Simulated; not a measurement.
# YGe2Pt2, HSE06: a self-consistent calculation at fixed positions

Program: an electronic-structure code (development build), plane waves with its own PAW datasets. The cell is a known structure type with other elements put in, at an estimated volume. It was generated, and needn't be a real material.

## Input

Lengths are in Å, energies in eV and positions fractional. Keys for the starting density, mixing and convergence are left out.

```yaml
crystal:
  lattice:
    - [0.0, 4.177335, 0.0]
    - [4.177335, 0.0, 0.0]
    - [2.088667, 2.088667, -4.926475]
  atoms:
    - { symbol: "Y", position: [0.0, 0.0, 0.0] }
    - { symbol: Ge, position: [0.375, 0.375, 0.25] }
    - { symbol: Ge, position: [0.625, 0.625, 0.75] }
    - { symbol: Pt, position: [0.75, 0.25, 0.5] }
    - { symbol: Pt, position: [0.25, 0.75, 0.5] }
kpoints:
  mp_grid: { grid: [3, 3, 2], shift: [0, 0, 0] }
magnetization:
  spin_polarized: false
scf:
  occupations: { method: fermi_dirac, width: 0.046 }
hamiltonian:
  pseudopotentials: { kind: paw }
  xc: hse06
basis:
  ecutwfc: 420
```

## Result

The hybrid ran on the mesh above. Its free energy and density were then corrected to a 5×5×4 mesh, by adding the change that a PBE run showed between the two meshes.

- Free energy: -37497.5334 eV per cell, -7499.5067 eV per atom (its zero depends on the PAW datasets)
- Valence electrons: 75
- k-points at the start of the run: 8
- Spin: not polarised

Electrons near each atom are the smooth valence density's integral over a sphere (radii in Å: Y 1.40, Ge 1.40, Pt 1.40). The spheres may overlap, only waves up to 11 Å⁻¹ are summed, and the values aren't ionic charges.

| Atom | Electrons |
|---|---|
| Y 1 | 8.78 |
| Ge 2 | 13.60 |
| Ge 3 | 13.60 |
| Pt 4 | 17.44 |
| Pt 5 | 17.44 |

Long-wave Fourier components of the smooth valence density, as the integral over the cell of the density times exp(-iG·r), in electrons:

| h k l | d, Å | Re | Im |
|---|---|---|---|
| 0 0 1 | 4.926 | -21.6 | 0.00 |
| 0 1 0 | 3.846 | -8.81 | 0.00 |
| 0 1 1 | 3.846 | -8.81 | 0.00 |
| 1 0 0 | 3.846 | -8.81 | 0.00 |
| 1 0 1 | 3.846 | -8.81 | 0.00 |
| 1 1 1 | 2.954 | 2.69 | 0.00 |
| 1 -1 0 | 2.954 | 2.69 | 0.00 |
| 0 1 2 | 2.582 | 16.7 | 0.00 |
| 0 1 -1 | 2.582 | 16.7 | 0.00 |
| 1 0 2 | 2.582 | 16.7 | 0.00 |
| 1 0 -1 | 2.582 | 16.7 | 0.00 |
| 1 1 0 | 2.533 | 22.3 | 0.00 |
| 1 1 2 | 2.533 | 22.3 | 0.00 |
| 1 -1 1 | 2.533 | 22.3 | 0.00 |

This state isn't known to be the ground state.
